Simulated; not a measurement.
# Ni2F2Br2, r2SCANh: a self-consistent calculation at fixed positions

Program: an electronic-structure code (development build), plane waves with its own PAW datasets. The cell is a known structure type with other elements put in, at an estimated volume. It was generated, and needn't be a real material.

## Input

Lengths are in Å, energies in eV and positions fractional. Keys for the starting density, mixing and convergence are left out.

```yaml
crystal:
  lattice:
    - [3.88403615, 0.0, 0.0]
    - [0.0, 3.31236016, 0.0]
    - [0.0, 0.0, 8.24084388]
  atoms:
    - { symbol: Ni, position: [0.0, 0.5, 0.08], spin: 2.0 }
    - { symbol: Ni, position: [0.5, 0.0, 0.92], spin: 2.0 }
    - { symbol: F, position: [0.0, 0.0, 0.95] }
    - { symbol: F, position: [0.5, 0.5, 0.05] }
    - { symbol: Br, position: [0.0, 0.0, 0.33] }
    - { symbol: Br, position: [0.5, 0.5, 0.67] }
kpoints:
  mp_grid: { grid: [5, 5, 3], shift: [0, 0, 0] }
magnetization:
  spin_polarized: true
scf:
  occupations: { method: fermi_dirac }
hamiltonian:
  pseudopotentials: { kind: paw }
  xc: r2scanh
basis:
  ecutwfc: 500
```

## Result

- Free energy: -18894.2983 eV per cell, -3149.0497 eV per atom (its zero depends on the PAW datasets)
- Energy extrapolated to zero smearing: -18894.2981 eV per cell
- Valence electrons: 64
- k-points at the start of the run: 18
- Spin: collinear
- Total spin moment of the cell: about 4.0 μB

Electrons near each atom are the smooth valence density's integral over a sphere (radii in Å: Ni 1.38, F 0.96, Br 1.40). The spheres may overlap, only waves up to 11 Å⁻¹ are summed, and the values aren't ionic charges. The spin moments are the program's own, from other spheres that don't overlap.

| Atom | Electrons | Spin moment, μB |
|---|---|---|
| Ni 1 | 17.62 | 1.60 |
| Ni 2 | 17.62 | 1.60 |
| F 3 | 6.85 | 0.10 |
| F 4 | 6.85 | 0.10 |
| Br 5 | 6.06 | 0.21 |
| Br 6 | 6.06 | 0.21 |

Long-wave Fourier components of the smooth valence density, as its integral over the cell times exp(-iG·r), in electrons:

| h k l | d, Å | Re | Im |
|---|---|---|---|
| 0 0 1 | 8.241 | 36.7 | 0.00 |
| 0 0 2 | 4.120 | 21.0 | 0.00 |
| 1 0 1 | 3.513 | 0.00 | -16.7 |
| 1 0 -1 | 3.513 | 0.00 | 16.7 |
| 0 1 1 | 3.073 | 0.00 | 11.2 |
| 0 1 -1 | 3.073 | 0.00 | -11.2 |
| 1 0 2 | 2.826 | 0.00 | -11.9 |
| 1 0 -2 | 2.826 | 0.00 | 11.9 |
| 0 0 3 | 2.747 | 12.5 | 0.00 |
| 0 1 2 | 2.582 | 0.00 | 30.3 |
| 0 1 -2 | 2.582 | 0.00 | -30.3 |
| 1 1 0 | 2.520 | -11.0 | 0.00 |
| 1 -1 0 | 2.520 | -11.0 | 0.00 |
| 1 1 1 | 2.410 | -13.5 | 0.00 |

This state isn't known to be the ground state.
